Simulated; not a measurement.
# Pb2Tl4Hf2Se8, r2SCAN: a self-consistent calculation at fixed positions

Program: an electronic-structure code (development build), plane waves with its own PAW datasets. The cell is a slab in vacuum. It was generated, and needn't be a real material.

## Input

Lengths are in Å, energies in eV and positions fractional. Keys for the starting density, mixing and convergence are left out.

```yaml
crystal:
  lattice:
    - [6.913781, 0.0, 0.0]
    - [-0.435019, 8.313128, 0.0]
    - [0.0, 0.0, 20.050962]
  atoms:
    - { symbol: Pb, position: [0.911093, 0.433042, 0.137223] }
    - { symbol: Pb, position: [0.388466, 0.206934, 0.130931] }
    - { symbol: Tl, position: [0.090765, 0.21463, 0.317323] }
    - { symbol: Tl, position: [0.042514, 0.71202, 0.318966] }
    - { symbol: Tl, position: [0.565938, 0.981036, 0.319494] }
    - { symbol: Tl, position: [0.607469, 0.442709, 0.311611] }
    - { symbol: Hf, position: [0.865152, 0.930844, 0.131737] }
    - { symbol: Hf, position: [0.391929, 0.707992, 0.1331] }
    - { symbol: Se, position: [0.197376, 0.920688, 0.209413] }
    - { symbol: Se, position: [0.568034, 0.927425, 0.058769] }
    - { symbol: Se, position: [0.069175, 0.722868, 0.070245] }
    - { symbol: Se, position: [0.718802, 0.739917, 0.206756] }
    - { symbol: Se, position: [0.743528, 0.187975, 0.200136] }
    - { symbol: Se, position: [0.024295, 0.186483, 0.055114] }
    - { symbol: Se, position: [0.485626, 0.488952, 0.059984] }
    - { symbol: Se, position: [0.261417, 0.526577, 0.20515] }
kpoints:
  mp_grid: { grid: [3, 2, 1], shift: [0.0, 0.0, 0.0] }
magnetization:
  spin_polarized: false
scf:
  occupations: { method: fermi_dirac, width: 0.0405 }
  lower_state_search: "off"
hamiltonian:
  pseudopotentials: { kind: paw }
  xc: r2scan
basis:
  ecutwfc: 500
```

## Result

- Free energy: -144976.0371 eV per cell, -9061.0023 eV per atom (its zero depends on the PAW datasets)
- Energy extrapolated to zero smearing: -144976.0306 eV per cell
- Valence electrons: 260
- k-points at the start of the run: 4
- Spin: not polarised

Electrons near each atom are the smooth valence density's integral over a sphere (radii in Å: Pb 1.40, Tl 1.40, Hf 1.40, Se 1.40). The spheres may overlap, only waves up to 11 Å⁻¹ are summed, and the values aren't ionic charges.

| Atom | Electrons |
|---|---|
| Pb 1 | 12.00 |
| Pb 2 | 11.91 |
| Tl 3 | 11.12 |
| Tl 4 | 11.18 |
| Tl 5 | 11.15 |
| Tl 6 | 11.14 |
| Hf 7 | 24.05 |
| Hf 8 | 24.33 |
| Se 9 | 15.08 |
| Se 10 | 15.16 |
| Se 11 | 15.16 |
| Se 12 | 15.29 |
| Se 13 | 15.15 |
| Se 14 | 14.98 |
| Se 15 | 15.10 |
| Se 16 | 15.35 |

Long-wave Fourier components of the smooth valence density, as its integral over the cell times exp(-iG·r), in electrons:

| h k l | d, Å | Re | Im |
|---|---|---|---|
| 0 0 1 | 20.051 | 109 | -190 |
| 0 0 2 | 10.025 | -47.7 | -115 |
| 0 1 0 | 8.313 | 13.0 | 31.1 |
| 0 1 1 | 7.679 | 30.9 | 10.9 |
| 0 1 -1 | 7.679 | -16.4 | 28.4 |
| 1 0 0 | 6.904 | -0.36 | 0.81 |
| 0 0 3 | 6.684 | -34.5 | -42.5 |
| 1 0 1 | 6.528 | -0.40 | -2.97 |
| 1 0 -1 | 6.528 | -4.62 | -1.80 |
| 0 1 2 | 6.399 | 27.8 | -14.7 |
| 0 1 -2 | 6.399 | -28.3 | 2.06 |
| 1 0 2 | 5.686 | -3.50 | -1.41 |
| 1 0 -2 | 5.686 | -0.24 | -6.51 |
| 1 -1 0 | 5.453 | 5.37 | 30.8 |

This state isn't known to be the ground state.
